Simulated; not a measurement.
# MgO, PBE: a self-consistent calculation at fixed positions

Program: an electronic-structure code (development build), plane waves with its own PAW datasets. The cell matches entry 9006781 of the Crystallography Open Database, at 0.974 times its volume per atom.

## Input

Lengths are in Å, energies in eV and positions fractional. Keys for the starting density, mixing and convergence are left out.

```yaml
crystal:
  lattice:
    - [0.0, 2.18221892, 2.18221892]
    - [2.18221892, 0.0, 2.18221892]
    - [2.18221892, 2.18221892, 0.0]
  atoms:
    - { symbol: Mg, position: [0.0, 0.0, 0.0] }
    - { symbol: O, position: [0.5, 0.5, 0.5] }
kpoints:
  mp_grid: { grid: [7, 7, 7], shift: [0.0, 0.0, 0.0] }
magnetization:
  spin_polarized: false
scf:
  occupations: { method: methfessel_paxton, width: 0.0508 }
hamiltonian:
  pseudopotentials: { kind: paw }
  xc: pbe
basis:
  ecutwfc: 420
```

## Result

- Free energy: -2494.0886 eV per cell, -1247.0443 eV per atom (its zero depends on the PAW datasets)
- Energy extrapolated to zero smearing: -2494.0886 eV per cell
- Valence electrons: 16
- k-points at the start of the run: 20
- Spin: not polarised

Electrons near each atom are the smooth valence density's integral over a sphere (radii in Å: Mg 1.40, O 0.95). The spheres may overlap, only waves up to 11 Å⁻¹ are summed, and the values aren't ionic charges.

| Atom | Electrons |
|---|---|
| Mg 1 | 9.37 |
| O 2 | 5.75 |

Long-wave Fourier components of the smooth valence density, as its integral over the cell times exp(-iG·r), in electrons:

| h k l | d, Å | Re | Im |
|---|---|---|---|
| 0 1 0 | 2.520 | 2.57 | 0.00 |
| 1 0 0 | 2.520 | 2.57 | 0.00 |
| 1 1 1 | 2.520 | 2.57 | 0.00 |
| 0 0 1 | 2.520 | 2.57 | 0.00 |
| 0 1 1 | 2.182 | 9.50 | 0.00 |
| 1 0 1 | 2.182 | 9.50 | 0.00 |
| 1 1 0 | 2.182 | 9.50 | 0.00 |
| 1 -1 0 | 1.543 | 6.58 | 0.00 |
| 0 1 -1 | 1.543 | 6.58 | 0.00 |
| 1 0 -1 | 1.543 | 6.58 | 0.00 |
| 1 1 2 | 1.543 | 6.58 | 0.00 |
| 1 2 1 | 1.543 | 6.58 | 0.00 |
| 2 1 1 | 1.543 | 6.58 | 0.00 |
| 0 2 1 | 1.316 | 2.68 | 0.00 |

This state isn't known to be the ground state.
